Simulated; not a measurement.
# Tm2Mg2, PBE: a self-consistent calculation at fixed positions

Program: an electronic-structure code (development build), plane waves with its own PAW datasets. The cell is a slab in vacuum. It was generated, and needn't be a real material.

## Input

Lengths are in Å, energies in eV and positions fractional. Keys for the starting density, mixing and convergence are left out.

```yaml
crystal:
  lattice:
    - [3.657732, 0.0, 0.0]
    - [0.012852, -3.647267, 0.0]
    - [0.0, 0.0, 14.407309]
  atoms:
    - { symbol: Tm, position: [0.512929, 0.479921, 0.054892] }
    - { symbol: Tm, position: [0.502722, 0.452788, 0.313292] }
    - { symbol: Mg, position: [0.976873, 0.999115, 0.189855] }
    - { symbol: Mg, position: [0.97976, 0.980395, 0.435299] }
kpoints:
  mp_grid: { grid: [5, 5, 1], shift: [0.5, 0.0, 0.0] }
magnetization:
  spin_polarized: false
scf:
  occupations: { method: fermi_dirac }
  lower_state_search: "off"
hamiltonian:
  pseudopotentials: { kind: paw }
  xc: pbe
basis:
  ecutwfc: 420
```

## Result

- Free energy: -29669.3131 eV per cell, -7417.3283 eV per atom (its zero depends on the PAW datasets)
- Energy extrapolated to zero smearing: -29668.9261 eV per cell
- Valence electrons: 66
- k-points at the start of the run: 13
- Spin: not polarised

Electrons near each atom are the smooth valence density's integral over a sphere (radii in Å: Tm 1.40, Mg 1.40). The spheres may overlap, only waves up to 11 Å⁻¹ are summed, and the values aren't ionic charges.

| Atom | Electrons |
|---|---|
| Tm 1 | 20.83 |
| Tm 2 | 20.94 |
| Mg 3 | 9.05 |
| Mg 4 | 8.89 |

Long-wave Fourier components of the smooth valence density, as its integral over the cell times exp(-iG·r), in electrons:

| h k l | d, Å | Re | Im |
|---|---|---|---|
| 0 0 1 | 14.407 | 7.06 | -41.4 |
| 0 0 2 | 7.204 | 1.02 | 1.95 |
| 0 0 3 | 4.802 | 17.2 | -13.9 |
| 1 0 0 | 3.658 | -19.5 | 3.80 |
| 0 1 0 | 3.647 | -18.5 | -6.30 |
| 0 0 4 | 3.602 | 2.84 | -19.1 |
| 1 0 1 | 3.545 | -11.3 | 12.4 |
| 1 0 -1 | 3.545 | -15.6 | -10.9 |
| 0 1 1 | 3.536 | -18.6 | 9.90 |
| 0 1 -1 | 3.536 | -8.65 | -11.7 |
| 1 0 2 | 3.261 | -0.75 | -0.24 |
| 1 0 -2 | 3.261 | -2.16 | 1.60 |
| 0 1 2 | 3.254 | -0.48 | 1.86 |
| 0 1 -2 | 3.254 | -3.43 | 2.86 |

This state isn't known to be the ground state.
